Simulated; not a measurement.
# O8Mo2Hg2, r2SCAN: a self-consistent calculation at fixed positions

Program: an electronic-structure code (development build), plane waves with its own PAW datasets. The cell matches entry 2107005 of the Crystallography Open Database, at 1.002 times its volume per atom.

## Input

Lengths are in Å, energies in eV and positions fractional. Keys for the starting density, mixing and convergence are left out.

```yaml
crystal:
  lattice:
    - [0.0, 6.059932, 0.0]
    - [5.645595, -3.029966, 0.0]
    - [1.954811, 0.0, -4.773435]
  atoms:
    - { symbol: O, position: [0.1888, 0.1964, 0.968] }
    - { symbol: O, position: [0.9924, 0.8036, 0.532] }
    - { symbol: O, position: [0.8112, 0.8036, 0.032] }
    - { symbol: O, position: [0.0076, 0.1964, 0.468] }
    - { symbol: O, position: [0.4782, 0.2282, 0.5312] }
    - { symbol: O, position: [0.25, 0.7718, 0.9688] }
    - { symbol: O, position: [0.5218, 0.7718, 0.4688] }
    - { symbol: O, position: [0.75, 0.2282, 0.0312] }
    - { symbol: Mo, position: [0.18801, 0.0, 0.75] }
    - { symbol: Mo, position: [0.81199, 0.0, 0.25] }
    - { symbol: Hg, position: [0.5, 0.5, 0.0] }
    - { symbol: Hg, position: [0.0, 0.5, 0.5] }
kpoints:
  mp_grid: { grid: [4, 4, 4], shift: [0.0, 0.0, 0.5] }
magnetization:
  spin_polarized: false
scf:
  occupations: { method: cold, width: 0.1544 }
  lower_state_search: "off"
hamiltonian:
  pseudopotentials: { kind: paw }
  xc: r2scan
basis:
  ecutwfc: 500
```

## Result

- Free energy: -42137.6062 eV per cell, -3511.4672 eV per atom (its zero depends on the PAW datasets)
- Energy extrapolated to zero smearing: -42137.6062 eV per cell
- Valence electrons: 116
- k-points at the start of the run: 20
- Spin: not polarised

Electrons near each atom are the smooth valence density's integral over a sphere (radii in Å: O 0.95, Mo 1.40, Hg 1.40). The spheres may overlap, only waves up to 11 Å⁻¹ are summed, and the values aren't ionic charges.

| Atom | Electrons |
|---|---|
| O 1 | 5.78 |
| O 2 | 5.78 |
| O 3 | 5.78 |
| O 4 | 5.78 |
| O 5 | 5.74 |
| O 6 | 5.74 |
| O 7 | 5.74 |
| O 8 | 5.74 |
| Mo 9 | 14.01 |
| Mo 10 | 14.01 |
| Hg 11 | 18.61 |
| Hg 12 | 18.61 |

Long-wave Fourier components of the smooth valence density, as its integral over the cell times exp(-iG·r), in electrons:

| h k l | d, Å | Re | Im |
|---|---|---|---|
| 1 0 0 | 5.242 | 12.4 | 0.00 |
| 1 -1 0 | 5.242 | 12.4 | 0.00 |
| 0 1 0 | 5.224 | -1.37 | 0.00 |
| 1 0 1 | 3.920 | -4.76 | 0.00 |
| 1 -1 -1 | 3.920 | 4.76 | 0.00 |
| 1 0 -1 | 3.236 | -41.4 | 0.00 |
| 1 -1 1 | 3.236 | 41.4 | 0.00 |
| 1 1 1 | 3.043 | 39.2 | 0.00 |
| 1 -2 -1 | 3.043 | -39.2 | 0.00 |
| 2 -1 0 | 3.030 | -30.8 | 0.00 |
| 1 1 0 | 3.020 | 7.88 | 0.00 |
| 1 -2 0 | 3.020 | 7.88 | 0.00 |
| 2 0 0 | 2.621 | 14.8 | 0.00 |
| 2 -2 0 | 2.621 | 14.8 | 0.00 |

This state isn't known to be the ground state.
